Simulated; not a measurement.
# Ru6Sb6S12Br6, a composed functional: a self-consistent calculation at fixed positions

Program: an electronic-structure code (development build), plane waves with its own PAW datasets. The cell is a slab in vacuum. It was generated, and needn't be a real material.

## Input

Lengths are in Å, energies in eV and positions fractional. Keys for the starting density, mixing and convergence are left out.

```yaml
crystal:
  lattice:
    - [6.619966, 0.0, 0.0]
    - [-1.248171, -3.74702, 0.0]
    - [0.0, 0.0, 44.40120007]
  atoms:
    - { symbol: Ru, position: [0.014916, 0.961165, 0.20741249] }
    - { symbol: Ru, position: [0.058001, 0.9045, 0.42339718] }
    - { symbol: Ru, position: [0.074318, 0.879374, 0.63989895] }
    - { symbol: Sb, position: [0.62456, 0.329005, 0.27255891] }
    - { symbol: Sb, position: [0.661249, 0.3494, 0.49525591] }
    - { symbol: Sb, position: [0.686889, 0.208864, 0.70545744] }
    - { symbol: Sb, position: [0.442963, 0.64847, 0.36040187] }
    - { symbol: Sb, position: [0.498772, 0.648607, 0.57385809] }
    - { symbol: Sb, position: [0.566507, 0.568193, 0.79296932] }
    - { symbol: S, position: [0.86873, 0.960187, 0.26490677] }
    - { symbol: S, position: [0.904849, 0.962676, 0.48073304] }
    - { symbol: S, position: [0.971172, 0.785525, 0.69022703] }
    - { symbol: S, position: [0.213141, 0.012, 0.36954563] }
    - { symbol: S, position: [0.251855, 0.955827, 0.58745626] }
    - { symbol: S, position: [0.248041, 0.899887, 0.80856373] }
    - { symbol: Br, position: [0.728481, 0.392493, 0.19143627] }
    - { symbol: Br, position: [0.732637, 0.209224, 0.40765592] }
    - { symbol: Br, position: [0.821521, 0.309724, 0.62900903] }
    - { symbol: Br, position: [0.273482, 0.596498, 0.21783962] }
    - { symbol: Br, position: [0.306076, 0.556167, 0.43603059] }
    - { symbol: Br, position: [0.399779, 0.599347, 0.65417885] }
    - { symbol: S, position: [0.792997, 0.307592, 0.33325003] }
    - { symbol: S, position: [0.792609, 0.330973, 0.53785886] }
    - { symbol: S, position: [0.84049, 0.168302, 0.76037074] }
    - { symbol: S, position: [0.338218, 0.632637, 0.30631358] }
    - { symbol: S, position: [0.344165, 0.521354, 0.52075325] }
    - { symbol: S, position: [0.428147, 0.56162, 0.74122349] }
    - { symbol: Ru, position: [0.014266, 0.010116, 0.31518145] }
    - { symbol: Ru, position: [0.074056, 0.870957, 0.53310542] }
    - { symbol: Ru, position: [0.101696, 0.802986, 0.74361934] }
kpoints:
  mp_grid: { grid: [3, 5, 1], shift: [0.0, 0.5, 0.0] }
magnetization:
  spin_polarized: false
scf:
  occupations: { method: fermi_dirac }
  lower_state_search: "off"
hamiltonian:
  pseudopotentials: { kind: paw }
  xc: { exchange: r2scan, correlation: pbesol }
efield:
  axis: 3
  dipole_correction: true
  amplitude: 0.15
basis:
  ecutwfc: 500
```

## Result

- Free energy: -102137.5953 eV per cell, -3404.5865 eV per atom (its zero depends on the PAW datasets)
- Energy extrapolated to zero smearing: -102137.5249 eV per cell
- Valence electrons: 300
- k-points at the start of the run: 8
- Spin: not polarised

Electrons near each atom are the smooth valence density's integral over a sphere (radii in Å: Ru 1.40, Sb 1.40, S 1.32, Br 1.40). The spheres may overlap, only waves up to 11 Å⁻¹ are summed, and the values aren't ionic charges.

| Atom | Electrons |
|---|---|
| Ru 1 | 14.68 |
| Ru 2 | 14.68 |
| Ru 3 | 14.91 |
| Sb 4 | 12.83 |
| Sb 5 | 13.31 |
| Sb 6 | 12.77 |
| Sb 7 | 12.97 |
| Sb 8 | 12.90 |
| Sb 9 | 12.77 |
| S 10 | 5.41 |
| S 11 | 5.32 |
| S 12 | 5.40 |
| S 13 | 5.42 |
| S 14 | 5.38 |
| S 15 | 5.03 |
| Br 16 | 6.08 |
| Br 17 | 6.07 |
| Br 18 | 6.18 |
| Br 19 | 6.11 |
| Br 20 | 6.13 |
| Br 21 | 6.06 |
| S 22 | 5.27 |
| S 23 | 5.74 |
| S 24 | 5.25 |
| S 25 | 5.28 |
| S 26 | 5.33 |
| S 27 | 5.29 |
| Ru 28 | 14.87 |
| Ru 29 | 14.82 |
| Ru 30 | 14.64 |

Long-wave Fourier components of the smooth valence density, as its integral over the cell times exp(-iG·r), in electrons:

| h k l | d, Å | Re | Im |
|---|---|---|---|
| 0 0 1 | 44.401 | -132 | 0.27 |
| 0 0 2 | 22.201 | -59.5 | -0.71 |
| 0 0 3 | 14.800 | 8.95 | 0.69 |
| 0 0 4 | 11.100 | 42.4 | -10.2 |
| 0 0 5 | 8.880 | 8.00 | 22.6 |
| 0 0 6 | 7.400 | -1.09 | -12.0 |
| 0 0 7 | 6.343 | -22.5 | -4.35 |
| 1 0 0 | 6.281 | 22.6 | 1.65 |
| 1 0 1 | 6.219 | -7.00 | -7.45 |
| 1 0 -1 | 6.219 | -14.5 | 16.6 |
| 1 0 2 | 6.043 | -1.65 | -20.0 |
| 1 0 -2 | 6.043 | -9.44 | 2.96 |
| 1 0 3 | 5.782 | 1.15 | -3.79 |
| 1 0 -3 | 5.782 | 6.80 | -7.15 |

This state isn't known to be the ground state.
